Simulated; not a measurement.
# Cu2La2Se2O2, PBEsol with spin-orbit coupling: a self-consistent calculation at fixed positions

Program: an electronic-structure code (development build), plane waves with its own PAW datasets. The cell is strained, with displaced atoms. It was generated, and needn't be a real material.

## Input

Lengths are in Å, energies in eV and positions fractional. Keys for the starting density, mixing and convergence are left out.

```yaml
crystal:
  lattice:
    - [4.074258, 0.055195, -0.079101]
    - [0.055195, 4.152146, -0.066715]
    - [-0.171102, -0.14431, 9.067087]
  atoms:
    - { symbol: Cu, position: [0.255355, 0.774787, 0.507888] }
    - { symbol: Cu, position: [0.76607, 0.240129, 0.494] }
    - { symbol: La, position: [0.23027, 0.235376, 0.154927] }
    - { symbol: La, position: [0.769268, 0.754382, 0.86684] }
    - { symbol: Se, position: [0.252975, 0.273615, 0.674009] }
    - { symbol: Se, position: [0.751375, 0.734129, 0.327523] }
    - { symbol: O, position: [0.226376, 0.750231, 0.004987] }
    - { symbol: O, position: [0.758569, 0.254734, 0.017887] }
kpoints:
  mp_grid: { grid: [5, 4, 2], shift: [0.5, 0.0, 0.0] }
magnetization:
  noncollinear: true
  spin_orbit: true
scf:
  occupations: { method: fermi_dirac, width: 0.0124 }
hamiltonian:
  pseudopotentials: { kind: paw_fr }
  xc: pbesol
basis:
  ecutwfc: 420
```

## Result

- Free energy: -37492.1829 eV per cell, -4686.5229 eV per atom (its zero depends on the PAW datasets)
- Energy extrapolated to zero smearing: -37492.1829 eV per cell
- Valence electrons: 104
- k-points at the start of the run: 22
- Spin: spinor wavefunctions, with every site's spin moment under 0.01 μB

Electrons near each atom are the smooth valence density's integral over a sphere (radii in Å: Cu 1.40, La 1.40, Se 1.40, O 0.95). The spheres may overlap, only waves up to 11 Å⁻¹ are summed, and the values aren't ionic charges.

| Atom | Electrons |
|---|---|
| Cu 1 | 18.41 |
| Cu 2 | 18.42 |
| La 3 | 8.25 |
| La 4 | 8.23 |
| Se 5 | 15.10 |
| Se 6 | 15.12 |
| O 7 | 5.66 |
| O 8 | 5.65 |

Long-wave Fourier components of the smooth valence density, as its integral over the cell times exp(-iG·r), in electrons:

| h k l | d, Å | Re | Im |
|---|---|---|---|
| 0 0 1 | 9.059 | -27.3 | -1.38 |
| 0 0 2 | 4.529 | 25.7 | -1.39 |
| 0 1 0 | 4.149 | 0.94 | -0.08 |
| 1 0 0 | 4.071 | 3.51 | -0.03 |
| 0 1 -1 | 3.818 | -13.1 | 1.43 |
| 1 0 -1 | 3.767 | -14.2 | 1.09 |
| 0 1 1 | 3.729 | 9.51 | -0.09 |
| 1 0 1 | 3.662 | 15.9 | 0.04 |
| 0 1 -2 | 3.108 | 29.1 | 1.15 |
| 1 0 -2 | 3.086 | 29.9 | 0.86 |
| 0 0 3 | 3.020 | -5.68 | -0.21 |
| 0 1 2 | 3.013 | -19.3 | 1.20 |
| 1 0 2 | 2.973 | -25.4 | 1.45 |
| 1 1 0 | 2.944 | 8.55 | -2.45 |

This state isn't known to be the ground state.
